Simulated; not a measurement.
# Br4Se4In4, r2SCAN with spin-orbit coupling: a self-consistent calculation at fixed positions

Program: an electronic-structure code (development build), plane waves with its own PAW datasets. The cell is a known structure type with other elements put in, at an estimated volume. It was generated, and needn't be a real material.

## Input

Lengths are in Å, energies in eV and positions fractional. Keys for the starting density, mixing and convergence are left out.

```yaml
crystal:
  lattice:
    - [7.6084, 0.0, 0.0]
    - [0.0, 7.283375, 0.0]
    - [-3.599406, 0.0, 7.055095]
  atoms:
    - { symbol: Br, position: [0.34, 0.3867, 0.6053] }
    - { symbol: Br, position: [0.66, 0.8867, 0.8947] }
    - { symbol: Br, position: [0.66, 0.6133, 0.3947] }
    - { symbol: Br, position: [0.34, 0.1133, 0.1053] }
    - { symbol: Se, position: [0.8127, 0.3585, 0.0662] }
    - { symbol: Se, position: [0.1873, 0.8585, 0.4338] }
    - { symbol: Se, position: [0.1873, 0.6415, 0.9338] }
    - { symbol: Se, position: [0.8127, 0.1415, 0.5662] }
    - { symbol: In, position: [0.0378, 0.1956, 0.3896] }
    - { symbol: In, position: [0.9622, 0.6956, 0.1104] }
    - { symbol: In, position: [0.9622, 0.8044, 0.6104] }
    - { symbol: In, position: [0.0378, 0.3044, 0.8896] }
kpoints:
  mp_grid: { grid: [3, 3, 3], shift: [0.0, 0.5, 0.0] }
magnetization:
  noncollinear: true
  spin_orbit: true
scf:
  occupations: { method: fermi_dirac }
hamiltonian:
  pseudopotentials: { kind: paw_fr }
  xc: r2scan
basis:
  ecutwfc: 500
```

## Result

- Free energy: -55475.8170 eV per cell, -4622.9848 eV per atom (its zero depends on the PAW datasets)
- Energy extrapolated to zero smearing: -55475.8170 eV per cell
- Valence electrons: 144
- k-points at the start of the run: 10
- Spin: spinor wavefunctions, with every site's spin moment under 0.01 μB

Electrons near each atom are the smooth valence density's integral over a sphere (radii in Å: Br 1.40, Se 1.40, In 1.40). The spheres may overlap, only waves up to 11 Å⁻¹ are summed, and the values aren't ionic charges.

| Atom | Electrons |
|---|---|
| Br 1 | 6.07 |
| Br 2 | 6.07 |
| Br 3 | 6.07 |
| Br 4 | 6.07 |
| Se 5 | 14.99 |
| Se 6 | 14.99 |
| Se 7 | 14.99 |
| Se 8 | 14.99 |
| In 9 | 11.39 |
| In 10 | 11.39 |
| In 11 | 11.39 |
| In 12 | 11.39 |

Long-wave Fourier components of the smooth valence density, as the integral over the cell of the density times exp(-iG·r), in electrons:

| h k l | d, Å | Re | Im |
|---|---|---|---|
| 1 0 0 | 6.777 | 53.5 | 0.00 |
| 0 1 1 | 5.067 | -29.9 | 0.00 |
| 0 1 -1 | 5.067 | -29.9 | 0.00 |
| 1 1 0 | 4.962 | 18.8 | 0.00 |
| 1 -1 0 | 4.962 | -18.8 | 0.00 |
| 1 1 -1 | 4.897 | -5.86 | 0.00 |
| 1 -1 -1 | 4.897 | -5.86 | 0.00 |
| 1 0 -2 | 3.949 | -11.8 | 0.00 |
| 0 2 0 | 3.642 | -34.7 | 0.00 |
| 1 1 1 | 3.542 | -43.0 | 0.00 |
| 1 -1 1 | 3.542 | -43.0 | 0.00 |
| 0 0 2 | 3.527 | 42.2 | 0.00 |
| 1 1 -2 | 3.472 | -5.02 | 0.00 |
| 1 -1 -2 | 3.472 | 5.02 | 0.00 |

This state isn't known to be the ground state.
